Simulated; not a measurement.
# NaBr5YCs2, PBEsol with spin-orbit coupling: a self-consistent calculation at fixed positions

Program: an electronic-structure code (development build), plane waves with its own PAW datasets. The cell is a crystal's, with a point defect. It was generated, and needn't be a real material.

## Input

Lengths are in Å, energies in eV and positions fractional. Keys for the starting density, mixing and convergence are left out.

```yaml
crystal:
  lattice:
    - [0.054952, 5.818921, 5.808476]
    - [5.766838, 0.088886, 5.774542]
    - [5.769812, 5.787962, 0.085911]
  atoms:
    - { symbol: Na, position: [0.509699, 0.490694, 0.488203] }
    - { symbol: Br, position: [0.740093, 0.228483, 0.28782] }
    - { symbol: Br, position: [0.292232, 0.774572, 0.209696] }
    - { symbol: Br, position: [0.792719, 0.194491, 0.756089] }
    - { symbol: Br, position: [0.237428, 0.27192, 0.718374] }
    - { symbol: Br, position: [0.773011, 0.793724, 0.250493] }
    - { symbol: "Y", position: [0.945905, 0.026902, 0.01286] }
    - { symbol: Cs, position: [0.264081, 0.274073, 0.217433] }
    - { symbol: Cs, position: [0.73169, 0.750779, 0.762501] }
kpoints:
  mp_grid: { grid: [3, 3, 3], shift: [0.5, 0.5, 0.0] }
magnetization:
  noncollinear: true
  spin_orbit: true
scf:
  occupations: { method: fermi_dirac, width: 0.0198 }
hamiltonian:
  pseudopotentials: { kind: paw_fr }
  xc: pbesol
total_charge: 1
basis:
  ecutwfc: 420
```

## Result

- Free energy: -30153.5501 eV per cell, -3350.3945 eV per atom (its zero depends on the PAW datasets)
- Energy extrapolated to zero smearing: -30153.5501 eV per cell
- Valence electrons: 72
- k-points at the start of the run: 14
- Spin: spinor wavefunctions, with every site's spin moment under 0.01 μB

Electrons near each atom are the smooth valence density's integral over a sphere (radii in Å: Na 1.40, Br 1.40, Y 1.40, Cs 1.40). The spheres may overlap, only waves up to 11 Å⁻¹ are summed, and the values aren't ionic charges.

| Atom | Electrons |
|---|---|
| Na 1 | 8.23 |
| Br 2 | 6.08 |
| Br 3 | 6.03 |
| Br 4 | 6.18 |
| Br 5 | 6.04 |
| Br 6 | 6.22 |
| Y 7 | 9.05 |
| Cs 8 | 6.65 |
| Cs 9 | 6.65 |

Long-wave Fourier components of the smooth valence density, as its integral over the cell times exp(-iG·r), in electrons:

| h k l | d, Å | Re | Im |
|---|---|---|---|
| 1 1 1 | 6.727 | 3.04 | -6.62 |
| 1 0 0 | 6.642 | -0.14 | 9.24 |
| 0 0 1 | 6.595 | 1.82 | -7.07 |
| 0 1 0 | 6.590 | 4.23 | -7.80 |
| 1 0 1 | 5.758 | 8.74 | 2.90 |
| 1 1 0 | 5.747 | 9.06 | 4.13 |
| 0 1 1 | 5.740 | 19.9 | 0.79 |
| 2 1 1 | 4.111 | 11.0 | 7.61 |
| 1 1 2 | 4.086 | 18.7 | 2.21 |
| 1 2 1 | 4.080 | 19.7 | 2.38 |
| 1 -1 0 | 4.045 | 19.0 | 8.31 |
| 1 0 -1 | 4.044 | 17.8 | -1.84 |
| 0 1 -1 | 4.026 | 10.8 | 2.25 |
| 2 1 2 | 3.503 | 1.06 | -2.29 |

This state isn't known to be the ground state.
